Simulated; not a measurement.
# Se2SbTl, a composed functional: a self-consistent calculation at fixed positions

Program: an electronic-structure code (development build), plane waves with its own PAW datasets. The cell is a known structure type with other elements put in, at an estimated volume. It was generated, and needn't be a real material.

## Input

Lengths are in Å, energies in eV and positions fractional. Keys for the starting density, mixing and convergence are left out.

```yaml
crystal:
  lattice:
    - [2.126297, 3.682852, 0.0]
    - [-2.126297, 3.682852, 0.0]
    - [0.0, -2.455231, 7.465027]
  atoms:
    - { symbol: Se, position: [0.243, 0.243, 0.729] }
    - { symbol: Se, position: [0.757, 0.757, 0.271] }
    - { symbol: Sb, position: [0.5, 0.5, 0.5] }
    - { symbol: Tl, position: [0.0, 0.0, 0.0] }
kpoints:
  mp_grid: { grid: [5, 5, 3], shift: [0.5, 0.5, 0.0] }
magnetization:
  spin_polarized: false
scf:
  occupations: { method: methfessel_paxton, width: 0.0154 }
  lower_state_search: "off"
hamiltonian:
  pseudopotentials: { kind: paw }
  xc: { exchange: r2scan, correlation: pbesol }
basis:
  ecutwfc: 500
```

## Result

- Free energy: -28950.8345 eV per cell, -7237.7086 eV per atom (its zero depends on the PAW datasets)
- Energy extrapolated to zero smearing: -28950.8345 eV per cell
- Valence electrons: 60
- k-points at the start of the run: 24
- Spin: not polarised

Electrons near each atom are the smooth valence density's integral over a sphere (radii in Å: Se 1.40, Sb 1.40, Tl 1.40). The spheres may overlap, only waves up to 11 Å⁻¹ are summed, and the values aren't ionic charges.

| Atom | Electrons |
|---|---|
| Se 1 | 14.96 |
| Se 2 | 14.96 |
| Sb 3 | 12.71 |
| Tl 4 | 11.18 |

Long-wave Fourier components of the smooth valence density, as the integral over the cell of the density times exp(-iG·r), in electrons:

| h k l | d, Å | Re | Im |
|---|---|---|---|
| 0 0 1 | 7.465 | -5.84 | 0.00 |
| 0 0 2 | 3.732 | -5.20 | 0.00 |
| 0 1 0 | 3.634 | -0.72 | 0.00 |
| 1 0 0 | 3.634 | -0.72 | 0.00 |
| 1 1 -1 | 3.634 | -0.72 | 0.00 |
| 1 0 -1 | 3.498 | -5.96 | 0.00 |
| 1 1 0 | 3.498 | -5.97 | 0.00 |
| 0 1 -1 | 3.498 | -5.96 | 0.00 |
| 0 1 1 | 3.077 | 37.9 | 0.00 |
| 1 0 1 | 3.077 | 37.9 | 0.00 |
| 1 1 -2 | 3.077 | 37.9 | 0.00 |
| 0 1 -2 | 2.845 | 2.74 | 0.00 |
| 1 0 -2 | 2.845 | 2.74 | 0.00 |
| 1 1 1 | 2.845 | 2.75 | 0.00 |

This state isn't known to be the ground state.
